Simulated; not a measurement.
# HgYb, PBE with spin-orbit coupling: a self-consistent calculation at fixed positions

Program: an electronic-structure code (development build), plane waves with its own PAW datasets. The cell is a known structure type with other elements put in, then strained and with its atoms displaced. It was generated, and needn't be a real material.

## Input

Lengths are in Å, energies in eV and positions fractional. Keys for the starting density, mixing and convergence are left out.

```yaml
crystal:
  lattice:
    - [3.683486, 0.010812, -0.086113]
    - [0.010812, 3.623372, 0.025528]
    - [-0.086113, 0.025528, 3.48375]
  atoms:
    - { symbol: Hg, position: [0.990109, 0.985816, 0.970989] }
    - { symbol: Yb, position: [0.556111, 0.493372, 0.556715], spin: 1, spin_axis: [-0.02471, 0.00733, 0.99967] }
kpoints:
  mp_grid: { grid: [5, 5, 5], shift: [0.5, 0.0, 0.5] }
magnetization:
  noncollinear: true
  spin_orbit: true
scf:
  occupations: { method: fermi_dirac }
hamiltonian:
  pseudopotentials: { kind: paw_fr }
  xc: pbe
basis:
  ecutwfc: 420
```

## Result

- Free energy: -27665.8526 eV per cell, -13832.9263 eV per atom (its zero depends on the PAW datasets)
- Energy extrapolated to zero smearing: -27665.7909 eV per cell
- Valence electrons: 44
- k-points at the start of the run: 125
- Spin: spinor wavefunctions, with every site's spin moment under 0.01 μB

Electrons near each atom are the smooth valence density's integral over a sphere (radii in Å: Hg 1.40, Yb 1.40). The spheres may overlap, only waves up to 11 Å⁻¹ are summed, and the values aren't ionic charges.

| Atom | Electrons |
|---|---|
| Hg 1 | 18.78 |
| Yb 2 | 22.10 |

Long-wave Fourier components of the smooth valence density, as the integral over the cell of the density times exp(-iG·r), in electrons:

| h k l | d, Å | Re | Im |
|---|---|---|---|
| 1 0 0 | 3.680 | -2.67 | 7.23 |
| 0 1 0 | 3.623 | -3.81 | 0.53 |
| 0 0 1 | 3.481 | -2.89 | 8.77 |
| 1 0 -1 | 2.592 | 25.7 | -1.24 |
| 1 1 0 | 2.590 | 24.9 | -2.92 |
| 1 -1 0 | 2.574 | 24.4 | -5.97 |
| 0 1 1 | 2.529 | 24.1 | -1.70 |
| 0 1 -1 | 2.492 | 23.7 | 4.64 |
| 1 0 1 | 2.470 | 20.9 | -6.86 |
| 1 -1 -1 | 2.114 | -4.50 | -1.25 |
| 1 1 -1 | 2.102 | -4.32 | -0.83 |
| 1 1 1 | 2.055 | -2.14 | 10.2 |
| 1 -1 1 | 2.027 | -1.16 | 9.49 |
| 2 0 0 | 1.840 | 14.8 | -6.15 |

This state isn't known to be the ground state.
